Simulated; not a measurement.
# Ba2O6MnW, PBE: a self-consistent calculation at fixed positions

Program: an electronic-structure code (development build), plane waves with its own PAW datasets. The cell is a slab in vacuum. It was generated, and needn't be a real material.

## Input

Lengths are in Å, energies in eV and positions fractional. Keys for the starting density, mixing and convergence are left out.

```yaml
crystal:
  lattice:
    - [5.627814, 0.0, 0.0]
    - [2.793289, -4.915569, 0.0]
    - [0.0, 0.0, 17.694209]
  atoms:
    - { symbol: Ba, position: [0.29206, 0.289622, 0.03375] }
    - { symbol: Ba, position: [0.964151, 0.959521, 0.165729] }
    - { symbol: O, position: [0.291119, 0.788492, 0.035055] }
    - { symbol: O, position: [0.796962, 0.29784, 0.031593] }
    - { symbol: O, position: [0.963224, 0.450557, 0.167883] }
    - { symbol: O, position: [0.467441, 0.953414, 0.167569] }
    - { symbol: O, position: [0.466821, 0.45508, 0.165588] }
    - { symbol: O, position: [0.788568, 0.786227, 0.032516] }
    - { symbol: Mn, position: [0.300573, 0.288213, 0.236459] }
    - { symbol: W, position: [0.623481, 0.623673, 0.100659] }
kpoints:
  mp_grid: { grid: [4, 4, 1], shift: [0.5, 0.5, 0.0] }
magnetization:
  spin_polarized: false
scf:
  occupations: { method: fermi_dirac }
  lower_state_search: "off"
hamiltonian:
  pseudopotentials: { kind: paw }
  xc: pbe
basis:
  ecutwfc: 420
```

## Result

- Free energy: -29589.2261 eV per cell, -2958.9226 eV per atom (its zero depends on the PAW datasets)
- Energy extrapolated to zero smearing: -29589.0627 eV per cell
- Valence electrons: 85
- k-points at the start of the run: 8
- Spin: not polarised

Electrons near each atom are the smooth valence density's integral over a sphere (radii in Å: Ba 1.40, O 0.95, Mn 1.40, W 1.40). The spheres may overlap, only waves up to 11 Å⁻¹ are summed, and the values aren't ionic charges.

| Atom | Electrons |
|---|---|
| Ba 1 | 7.37 |
| Ba 2 | 7.40 |
| O 3 | 5.58 |
| O 4 | 5.57 |
| O 5 | 5.64 |
| O 6 | 5.66 |
| O 7 | 5.68 |
| O 8 | 5.57 |
| Mn 9 | 14.27 |
| W 10 | 12.90 |

Long-wave Fourier components of the smooth valence density, as the integral over the cell of the density times exp(-iG·r), in electrons:

| h k l | d, Å | Re | Im |
|---|---|---|---|
| 0 0 1 | 17.694 | 53.1 | -52.3 |
| 0 0 2 | 8.847 | 0.93 | -48.0 |
| 0 0 3 | 5.898 | -11.6 | -12.2 |
| 0 1 0 | 4.916 | -10.2 | -5.65 |
| 1 0 0 | 4.893 | -10.8 | -5.03 |
| 1 1 0 | 4.875 | -10.6 | -3.86 |
| 0 1 1 | 4.736 | -14.3 | 11.1 |
| 0 1 -1 | 4.736 | 1.84 | -2.58 |
| 1 0 1 | 4.716 | -13.6 | 12.2 |
| 1 0 -1 | 4.716 | 1.78 | -3.39 |
| 1 1 1 | 4.700 | -0.53 | 2.37 |
| 1 1 -1 | 4.700 | -1.48 | -18.0 |
| 0 0 4 | 4.424 | 7.42 | 1.35 |
| 0 1 2 | 4.297 | 4.52 | 20.4 |

This state isn't known to be the ground state. Spin polarisation was switched off, and a magnetic state may lie much lower.
